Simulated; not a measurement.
# Y4Cd4Mg2, PBE: a self-consistent calculation at fixed positions

Program: an electronic-structure code (development build), plane waves with its own PAW datasets. The cell is a known structure type with other elements put in, then strained and with its atoms displaced. It was generated, and needn't be a real material.

## Input

Lengths are in Å, energies in eV and positions fractional. Keys for the starting density, mixing and convergence are left out.

```yaml
crystal:
  lattice:
    - [7.820662, -0.028364, 0.082528]
    - [-0.028364, 8.084603, 0.00215]
    - [0.040481, 0.001055, 3.982749]
  atoms:
    - { symbol: "Y", position: [0.167883, 0.66868, 0.493234] }
    - { symbol: "Y", position: [0.32633, 0.176793, 0.497636] }
    - { symbol: "Y", position: [0.82069, 0.33526, 0.507848] }
    - { symbol: "Y", position: [0.672918, 0.827224, 0.506363] }
    - { symbol: Cd, position: [0.377555, 0.881247, 0.001752] }
    - { symbol: Cd, position: [0.123183, 0.379108, 0.996651] }
    - { symbol: Cd, position: [0.623748, 0.113515, 0.014926] }
    - { symbol: Cd, position: [0.877244, 0.619586, 0.004128] }
    - { symbol: Mg, position: [0.993925, 0.999009, 0.992167] }
    - { symbol: Mg, position: [0.49769, 0.49432, 0.98829] }
kpoints:
  mp_grid: { grid: [3, 3, 5], shift: [0.0, 0.0, 0.0] }
magnetization:
  spin_polarized: false
scf:
  occupations: { method: fermi_dirac }
  lower_state_search: "off"
hamiltonian:
  pseudopotentials: { kind: paw }
  xc: pbe
basis:
  ecutwfc: 420
```

## Result

- Free energy: -52262.3682 eV per cell, -5226.2368 eV per atom (its zero depends on the PAW datasets)
- Energy extrapolated to zero smearing: -52262.2359 eV per cell
- Valence electrons: 144
- k-points at the start of the run: 23
- Spin: not polarised

Electrons near each atom are the smooth valence density's integral over a sphere (radii in Å: Y 1.40, Cd 1.40, Mg 1.40). The spheres may overlap, only waves up to 11 Å⁻¹ are summed, and the values aren't ionic charges.

| Atom | Electrons |
|---|---|
| Y 1 | 8.83 |
| Y 2 | 8.82 |
| Y 3 | 8.82 |
| Y 4 | 8.83 |
| Cd 5 | 18.96 |
| Cd 6 | 18.97 |
| Cd 7 | 18.98 |
| Cd 8 | 18.98 |
| Mg 9 | 8.84 |
| Mg 10 | 8.85 |

Long-wave Fourier components of the smooth valence density, as its integral over the cell times exp(-iG·r), in electrons:

| h k l | d, Å | Re | Im |
|---|---|---|---|
| 0 1 0 | 8.084 | -0.21 | 0.08 |
| 1 0 0 | 7.819 | -0.03 | 0.60 |
| 1 -1 0 | 5.641 | -26.4 | 0.15 |
| 1 1 0 | 5.601 | -28.0 | 1.11 |
| 0 2 0 | 4.042 | 6.34 | 1.19 |
| 0 0 1 | 3.982 | 51.3 | -0.53 |
| 2 0 0 | 3.910 | 1.89 | 0.23 |
| 1 -2 0 | 3.601 | -23.8 | 2.45 |
| 1 2 0 | 3.580 | 22.6 | 0.40 |
| 1 0 1 | 3.579 | 0.63 | 0.81 |
| 0 1 1 | 3.573 | 0.94 | -1.18 |
| 0 1 -1 | 3.571 | 1.17 | 1.35 |
| 2 -1 0 | 3.530 | 22.8 | -0.71 |
| 1 0 -1 | 3.519 | -0.46 | -0.80 |

This state isn't known to be the ground state.
